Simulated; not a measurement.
# Si2Cr2Ho, PBE: a self-consistent calculation at fixed positions

Program: an electronic-structure code (development build), plane waves with its own PAW datasets. The cell is a crystal's, with a point defect. It was generated, and needn't be a real material.

## Input

Lengths are in Å, energies in eV and positions fractional. Keys for the starting density, mixing and convergence are left out.

```yaml
crystal:
  lattice:
    - [0.013869, 3.855903, 0.03404]
    - [3.925173, 0.013869, 0.027841]
    - [1.931599, 1.88852, -5.273678]
  atoms:
    - { symbol: Si, position: [0.393648, 0.402956, 0.229258] }
    - { symbol: Cr, position: [0.584668, 0.577362, 0.759329] }
    - { symbol: Ho, position: [0.015667, 0.012619, 0.996889] }
    - { symbol: Si, position: [0.719838, 0.241662, 0.499247] }
    - { symbol: Cr, position: [0.301371, 0.778875, 0.493094] }
kpoints:
  mp_grid: { grid: [5, 5, 4], shift: [0.5, 0.5, 0.0] }
magnetization:
  spin_polarized: false
scf:
  occupations: { method: fermi_dirac }
  lower_state_search: "off"
hamiltonian:
  pseudopotentials: { kind: paw }
  xc: pbe
basis:
  ecutwfc: 420
```

## Result

- Free energy: -19344.3377 eV per cell, -3868.8675 eV per atom (its zero depends on the PAW datasets)
- Energy extrapolated to zero smearing: -19343.9834 eV per cell
- Valence electrons: 57
- k-points at the start of the run: 51
- Spin: not polarised

Electrons near each atom are the smooth valence density's integral over a sphere (radii in Å: Si 1.40, Cr 1.40, Ho 1.40). The spheres may overlap, only waves up to 11 Å⁻¹ are summed, and the values aren't ionic charges.

| Atom | Electrons |
|---|---|
| Si 1 | 3.80 |
| Cr 2 | 13.88 |
| Ho 3 | 19.04 |
| Si 4 | 3.79 |
| Cr 5 | 13.84 |

Long-wave Fourier components of the smooth valence density, as its integral over the cell times exp(-iG·r), in electrons:

| h k l | d, Å | Re | Im |
|---|---|---|---|
| 0 0 1 | 5.304 | 4.04 | 9.31 |
| 0 1 0 | 3.698 | 6.48 | 11.5 |
| 0 1 1 | 3.664 | 7.09 | -17.5 |
| 1 0 0 | 3.644 | 1.00 | -5.58 |
| 1 0 1 | 3.603 | 11.4 | -0.32 |
| 1 1 1 | 2.760 | 12.5 | 5.84 |
| 1 -1 0 | 2.741 | 12.8 | 0.54 |
| 0 0 2 | 2.652 | 12.4 | 1.93 |
| 0 1 -1 | 2.646 | 14.3 | -1.67 |
| 1 0 -1 | 2.629 | 19.8 | 12.7 |
| 0 1 2 | 2.609 | 20.5 | 3.06 |
| 1 0 2 | 2.583 | 17.1 | -12.7 |
| 1 1 0 | 2.471 | 23.4 | -12.2 |
| 1 -1 -1 | 2.438 | 20.0 | -9.32 |

This state isn't known to be the ground state.
